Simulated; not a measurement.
# B4Er2C4Si, r2SCAN: a self-consistent calculation at fixed positions

Program: an electronic-structure code (development build), plane waves with its own PAW datasets. The cell is a crystal's, with a point defect. It was generated, and needn't be a real material.

## Input

Lengths are in Å, energies in eV and positions fractional. Keys for the starting density, mixing and convergence are left out.

```yaml
crystal:
  lattice:
    - [5.521284, 0.051477, 0.089256]
    - [0.051477, 5.551887, 0.184702]
    - [0.058688, 0.121446, 3.762111]
  atoms:
    - { symbol: B, position: [0.351199, 0.858453, 0.481615] }
    - { symbol: B, position: [0.132117, 0.386998, 0.516017] }
    - { symbol: B, position: [0.655859, 0.156202, 0.568359] }
    - { symbol: B, position: [0.842392, 0.643113, 0.543625] }
    - { symbol: Er, position: [0.993806, 0.005529, 0.024905] }
    - { symbol: Er, position: [0.488337, 0.514408, 0.967353] }
    - { symbol: C, position: [0.175582, 0.650708, 0.564913] }
    - { symbol: C, position: [0.330663, 0.163257, 0.497233] }
    - { symbol: C, position: [0.833353, 0.328345, 0.510044] }
    - { symbol: C, position: [0.628277, 0.818269, 0.524952] }
    - { symbol: Si, position: [7.9e-05, 0.511118, 0.927513] }
kpoints:
  mp_grid: { grid: [3, 3, 5], shift: [0.5, 0.0, 0.0] }
magnetization:
  spin_polarized: false
scf:
  occupations: { method: fermi_dirac }
  lower_state_search: standard
hamiltonian:
  pseudopotentials: { kind: paw }
  xc: r2scan
basis:
  ecutwfc: 500
```

## Result

- Free energy: -26463.5529 eV per cell, -2405.7775 eV per atom (its zero depends on the PAW datasets)
- Energy extrapolated to zero smearing: -26463.2333 eV per cell
- Valence electrons: 76
- k-points at the start of the run: 23
- Spin: not polarised

Electrons near each atom are the smooth valence density's integral over a sphere (radii in Å: B 1.15, Er 1.40, C 1.06, Si 1.40). The spheres may overlap, only waves up to 11 Å⁻¹ are summed, and the values aren't ionic charges.

| Atom | Electrons |
|---|---|
| B 1 | 3.67 |
| B 2 | 3.96 |
| B 3 | 3.48 |
| B 4 | 3.71 |
| Er 5 | 20.09 |
| Er 6 | 20.21 |
| C 7 | 4.47 |
| C 8 | 3.92 |
| C 9 | 4.33 |
| C 10 | 4.17 |
| Si 11 | 4.83 |

Long-wave Fourier components of the smooth valence density, as its integral over the cell times exp(-iG·r), in electrons:

| h k l | d, Å | Re | Im |
|---|---|---|---|
| 0 1 0 | 5.542 | -3.56 | 1.36 |
| 1 0 0 | 5.519 | 2.10 | -0.98 |
| 1 1 0 | 3.944 | 26.2 | -1.13 |
| 1 -1 0 | 3.878 | 24.9 | 4.60 |
| 0 0 1 | 3.755 | 16.0 | 4.60 |
| 0 1 1 | 3.207 | -1.56 | -5.83 |
| 1 0 1 | 3.150 | 1.69 | -4.73 |
| 1 0 -1 | 3.061 | 1.87 | 4.14 |
| 0 1 -1 | 3.019 | 0.69 | 7.39 |
| 1 1 1 | 2.817 | 29.4 | 1.02 |
| 0 2 0 | 2.771 | 22.8 | -4.11 |
| 2 0 0 | 2.759 | 23.0 | 2.74 |
| 1 -1 -1 | 2.730 | 30.7 | 3.42 |
| 1 -1 1 | 2.666 | 29.0 | 1.69 |

This state isn't known to be the ground state.
